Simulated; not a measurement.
# CdPd6O8, a composed functional: a self-consistent calculation at fixed positions

Program: an electronic-structure code (development build), plane waves with its own PAW datasets. The cell is a crystal's, with a point defect. It was generated, and needn't be a real material.

## Input

Lengths are in Å, energies in eV and positions fractional. Keys for the starting density, mixing and convergence are left out.

```yaml
crystal:
  lattice:
    - [5.818419, 0.123069, -0.030544]
    - [0.123069, 5.969611, -0.029849]
    - [-0.030544, -0.029849, 5.749054]
  atoms:
    - { symbol: Cd, position: [0.985898, 0.995884, 0.985622] }
    - { symbol: Pd, position: [0.283097, 0.027811, 0.530289], spin: 1.0 }
    - { symbol: Pd, position: [0.538736, 0.744526, 0.033554], spin: 1.0 }
    - { symbol: Pd, position: [0.745648, 0.988048, 0.447458], spin: 1.0 }
    - { symbol: Pd, position: [0.489876, 0.261338, 0.005978], spin: 1.0 }
    - { symbol: Pd, position: [0.021175, 0.504645, 0.751776], spin: 1.0 }
    - { symbol: Pd, position: [0.980083, 0.48483, 0.276203], spin: 1.0 }
    - { symbol: O, position: [0.249035, 0.23777, 0.25101] }
    - { symbol: O, position: [0.216242, 0.760617, 0.741125] }
    - { symbol: O, position: [0.736503, 0.727907, 0.267667] }
    - { symbol: O, position: [0.724481, 0.194266, 0.759242] }
    - { symbol: O, position: [0.759462, 0.757376, 0.770962] }
    - { symbol: O, position: [0.73165, 0.251992, 0.241951] }
    - { symbol: O, position: [0.234232, 0.257007, 0.757046] }
    - { symbol: O, position: [0.278636, 0.7609, 0.245128] }
kpoints:
  mp_grid: { grid: [3, 3, 3], shift: [0.0, 0.5, 0.5] }
magnetization:
  spin_polarized: true
scf:
  occupations: { method: cold, width: 0.0197 }
hamiltonian:
  pseudopotentials: { kind: paw }
  xc:
    exchange: { pbe: { weight: 1.0, kappa: 1.079, mu: 0.2735 } }
    correlation: lda
total_charge: -2
basis:
  ecutwfc: 420
```

## Result

- Free energy: -55384.9310 eV per cell, -3692.3287 eV per atom (its zero depends on the PAW datasets)
- Energy extrapolated to zero smearing: -55384.9310 eV per cell
- Valence electrons: 178
- k-points at the start of the run: 14
- Spin: collinear, with every site's spin moment under 0.01 μB

Electrons near each atom are the smooth valence density's integral over a sphere (radii in Å: Cd 1.40, Pd 1.40, O 0.95). The spheres may overlap, only waves up to 11 Å⁻¹ are summed, and the values aren't ionic charges.

| Atom | Electrons |
|---|---|
| Cd 1 | 18.69 |
| Pd 2 | 17.63 |
| Pd 3 | 18.03 |
| Pd 4 | 17.72 |
| Pd 5 | 17.75 |
| Pd 6 | 17.68 |
| Pd 7 | 17.46 |
| O 8 | 5.70 |
| O 9 | 5.70 |
| O 10 | 5.94 |
| O 11 | 5.66 |
| O 12 | 5.69 |
| O 13 | 5.76 |
| O 14 | 5.84 |
| O 15 | 5.63 |

Long-wave Fourier components of the smooth valence density, as its integral over the cell times exp(-iG·r), in electrons:

| h k l | d, Å | Re | Im |
|---|---|---|---|
| 0 1 0 | 5.965 | 18.1 | -1.83 |
| 1 0 0 | 5.814 | 13.2 | 4.61 |
| 0 0 1 | 5.749 | 16.6 | -4.17 |
| 1 1 0 | 4.253 | -22.1 | 3.52 |
| 0 1 -1 | 4.160 | -11.3 | -0.56 |
| 0 1 1 | 4.119 | -9.08 | 2.53 |
| 1 0 -1 | 4.109 | -21.5 | -3.19 |
| 1 -1 0 | 4.080 | -6.03 | 1.08 |
| 1 0 1 | 4.067 | 0.54 | 11.8 |
| 1 1 -1 | 3.443 | 26.0 | 2.11 |
| 1 1 1 | 3.396 | 13.5 | 3.08 |
| 1 -1 -1 | 3.328 | 15.1 | 0.64 |
| 1 -1 1 | 3.326 | 26.7 | 1.28 |
| 0 2 0 | 2.983 | 1.83 | -1.85 |

This state isn't known to be the ground state.
